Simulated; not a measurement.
# YGe2Si2, a composed functional: a self-consistent calculation at fixed positions

Program: an electronic-structure code (development build), plane waves with its own PAW datasets. The cell is a known structure type with other elements put in, then strained and with its atoms displaced. It was generated, and needn't be a real material.

## Input

Lengths are in Å, energies in eV and positions fractional. Keys for the starting density, mixing and convergence are left out.

```yaml
crystal:
  lattice:
    - [-0.088347, 4.298025, -0.091307]
    - [4.001865, -0.088347, -0.02806]
    - [1.991071, 2.216493, -5.296105]
  atoms:
    - { symbol: "Y", position: [0.013493, 0.956964, 0.978717] }
    - { symbol: Ge, position: [0.719942, 0.266187, 0.52601] }
    - { symbol: Ge, position: [0.254415, 0.727525, 0.493547] }
    - { symbol: Si, position: [0.395533, 0.328727, 0.261347] }
    - { symbol: Si, position: [0.655088, 0.620812, 0.710169] }
kpoints:
  mp_grid: { grid: [3, 3, 2], shift: [0, 0, 0] }
magnetization:
  spin_polarized: false
scf:
  occupations: { method: methfessel_paxton, width: 0.0128 }
hamiltonian:
  pseudopotentials: { kind: paw }
  xc: { preset: r2scan0, exx: 0.185 }
basis:
  ecutwfc: 500
```

## Result

The hybrid ran on the mesh above. Its free energy and density were then corrected to a 5×5×4 mesh, by adding the change that an r2SCAN run showed between the two meshes.

- Free energy: -13739.3883 eV per cell, -2747.8777 eV per atom (its zero depends on the PAW datasets)
- Valence electrons: 47
- k-points at the start of the run: 10
- Spin: not polarised

Electrons near each atom are the smooth valence density's integral over a sphere (radii in Å: Y 1.40, Ge 1.40, Si 1.40). The spheres may overlap, only waves up to 11 Å⁻¹ are summed, and the values aren't ionic charges.

| Atom | Electrons |
|---|---|
| Y 1 | 8.77 |
| Ge 2 | 13.53 |
| Ge 3 | 13.42 |
| Si 4 | 3.57 |
| Si 5 | 3.95 |

Long-wave Fourier components of the smooth valence density, as its integral over the cell times exp(-iG·r), in electrons:

| h k l | d, Å | Re | Im |
|---|---|---|---|
| 0 0 1 | 5.232 | -16.9 | 2.52 |
| 1 0 1 | 4.032 | 4.59 | 0.51 |
| 1 0 0 | 3.912 | 1.70 | -0.32 |
| 0 1 1 | 3.754 | 8.32 | 1.76 |
| 0 1 0 | 3.717 | 1.38 | 1.32 |
| 1 -1 0 | 2.991 | -12.0 | -3.66 |
| 1 1 1 | 2.865 | -12.3 | 0.99 |
| 1 0 2 | 2.766 | 7.90 | 0.83 |
| 1 0 -1 | 2.652 | 9.16 | -0.72 |
| 0 1 2 | 2.648 | -0.86 | 3.30 |
| 1 -1 1 | 2.618 | 21.6 | -0.83 |
| 0 0 2 | 2.616 | 20.3 | -1.23 |
| 0 1 -1 | 2.610 | 5.77 | 0.71 |
| 1 -1 -1 | 2.576 | 20.1 | 0.09 |

This state isn't known to be the ground state.
